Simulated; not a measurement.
# IPEu2, PBE: a self-consistent calculation at fixed positions

Program: an electronic-structure code (development build), plane waves with its own PAW datasets. The cell matches entry 1530045 of the Crystallography Open Database, at 1.024 times its volume per atom.

## Input

Lengths are in Å, energies in eV and positions fractional. Keys for the starting density, mixing and convergence are left out.

```yaml
crystal:
  lattice:
    - [2.240308, 3.880323, 0.0]
    - [-2.240308, 3.880323, 0.0]
    - [0.0, -2.586882, 7.770435]
  atoms:
    - { symbol: I, position: [0.0, 0.0, 0.0] }
    - { symbol: P, position: [0.5, 0.5, 0.5] }
    - { symbol: Eu, position: [0.23266, 0.23266, 0.69798] }
    - { symbol: Eu, position: [0.76734, 0.76734, 0.30202] }
kpoints:
  mp_grid: { grid: [5, 5, 3], shift: [0.5, 0.5, 0.0] }
magnetization:
  spin_polarized: false
scf:
  occupations: { method: fermi_dirac }
  lower_state_search: "off"
hamiltonian:
  pseudopotentials: { kind: paw }
  xc: pbe
basis:
  ecutwfc: 420
```

## Result

- Free energy: -25793.5512 eV per cell, -6448.3878 eV per atom (its zero depends on the PAW datasets)
- Energy extrapolated to zero smearing: -25792.6405 eV per cell
- Valence electrons: 56
- k-points at the start of the run: 24
- Spin: not polarised

Electrons near each atom are the smooth valence density's integral over a sphere (radii in Å: I 1.40, P 1.39, Eu 1.40). The spheres may overlap, only waves up to 11 Å⁻¹ are summed, and the values aren't ionic charges.

| Atom | Electrons |
|---|---|
| I 1 | 15.11 |
| P 2 | 4.44 |
| Eu 3 | 14.70 |
| Eu 4 | 14.70 |

Long-wave Fourier components of the smooth valence density, as its integral over the cell times exp(-iG·r), in electrons:

| h k l | d, Å | Re | Im |
|---|---|---|---|
| 0 0 1 | 7.770 | 1.20 | 0.00 |
| 0 0 2 | 3.885 | -3.40 | 0.00 |
| 0 1 0 | 3.828 | 11.8 | 0.00 |
| 1 0 0 | 3.828 | 11.8 | 0.00 |
| 1 1 -1 | 3.828 | 11.8 | 0.00 |
| 1 1 0 | 3.682 | -7.54 | 0.00 |
| 0 1 -1 | 3.682 | -7.54 | 0.00 |
| 1 0 -1 | 3.682 | -7.54 | 0.00 |
| 0 1 1 | 3.230 | 31.5 | 0.00 |
| 1 0 1 | 3.230 | 31.5 | 0.00 |
| 1 1 -2 | 3.230 | 31.5 | 0.00 |
| 0 1 -2 | 2.982 | 18.3 | 0.00 |
| 1 0 -2 | 2.982 | 18.3 | 0.00 |
| 1 1 1 | 2.982 | 18.3 | 0.00 |

This state isn't known to be the ground state.
